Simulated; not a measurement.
# N4H7MnCl2, PBE +U: a self-consistent calculation at fixed positions

Program: an electronic-structure code (development build), plane waves with its own PAW datasets. The cell is a crystal's, with a point defect. It was generated, and needn't be a real material.

## Input

Lengths are in Å, energies in eV and positions fractional. Keys for the starting density, mixing and convergence are left out.

```yaml
crystal:
  lattice:
    - [4.506796, 3.951141, -0.01779]
    - [4.558488, -4.009738, 0.019412]
    - [1.143853, 0.011802, -4.111449]
  atoms:
    - { symbol: "N", position: [0.262756, 0.843114, 0.591757] }
    - { symbol: "N", position: [0.156957, 0.750616, 0.387392] }
    - { symbol: "N", position: [0.754784, 0.142601, 0.401106] }
    - { symbol: "N", position: [0.856153, 0.239191, 0.594459] }
    - { symbol: H, position: [0.328671, 0.997309, 0.474909] }
    - { symbol: H, position: [0.005613, 0.675097, 0.513117] }
    - { symbol: H, position: [0.667799, 0.003179, 0.526601] }
    - { symbol: H, position: [0.993255, 0.332322, 0.47031] }
    - { symbol: Mn, position: [0.99192, 0.009649, 0.004106] }
    - { symbol: Cl, position: [0.280081, 0.289235, 0.988673] }
    - { symbol: Cl, position: [0.721194, 0.696212, 0.99594] }
    - { symbol: H, position: [0.375724, 0.714375, 0.693883] }
    - { symbol: H, position: [0.62751, 0.271022, 0.303215] }
    - { symbol: H, position: [0.738109, 0.371941, 0.67625] }
kpoints:
  mp_grid: { grid: [3, 3, 5], shift: [0.0, 0.0, 0.5] }
magnetization:
  spin_polarized: false
scf:
  occupations: { method: fermi_dirac }
  lower_state_search: "off"
hamiltonian:
  pseudopotentials: { kind: paw }
  xc: pbe
  hubbard:
    projectors: all-electron-ortho-atomic
    sites: [{ species: Mn, l: d, u: 2.75, j: 0.82 }]
basis:
  ecutwfc: 420
```

## Result

- Free energy: -7704.0500 eV per cell, -550.2893 eV per atom (its zero depends on the PAW datasets)
- Energy extrapolated to zero smearing: -7703.9807 eV per cell
- Valence electrons: 56
- k-points at the start of the run: 23
- Spin: not polarised

Electrons near each atom are the smooth valence density's integral over a sphere (radii in Å: N 1.02, H 0.66, Mn 1.40, Cl 1.28). The spheres may overlap, only waves up to 11 Å⁻¹ are summed, and the values aren't ionic charges.

| Atom | Electrons |
|---|---|
| N 1 | 5.42 |
| N 2 | 5.13 |
| N 3 | 5.52 |
| N 4 | 5.55 |
| H 5 | 0.89 |
| H 6 | 0.87 |
| H 7 | 0.90 |
| H 8 | 0.90 |
| Mn 9 | 14.05 |
| Cl 10 | 6.18 |
| Cl 11 | 6.18 |
| H 12 | 0.88 |
| H 13 | 0.82 |
| H 14 | 0.88 |

Eigenvalues of the Hubbard occupation matrices (for one spin):

- Mn 9 3d: 0.19 0.27 0.36 0.97 0.98

Long-wave Fourier components of the smooth valence density, as its integral over the cell times exp(-iG·r), in electrons:

| h k l | d, Å | Re | Im |
|---|---|---|---|
| 0 1 0 | 5.927 | 15.5 | -1.20 |
| 1 0 0 | 5.840 | 15.8 | 1.20 |
| 1 1 0 | 4.367 | 17.0 | -0.99 |
| 0 0 1 | 4.112 | 5.50 | 0.11 |
| 1 -1 0 | 3.980 | 5.90 | 1.50 |
| 1 0 1 | 3.701 | 6.92 | -0.45 |
| 0 1 1 | 3.695 | 5.10 | -1.52 |
| 1 1 1 | 3.497 | 0.26 | -0.73 |
| 0 1 -1 | 3.132 | 4.11 | 0.29 |
| 1 0 -1 | 3.101 | 5.10 | 0.95 |
| 0 2 0 | 2.964 | -4.78 | -1.93 |
| 2 0 0 | 2.920 | -4.80 | 1.95 |
| 1 -1 1 | 2.873 | 25.4 | 0.23 |
| 1 -1 -1 | 2.846 | 26.6 | 0.09 |

This state isn't known to be the ground state.
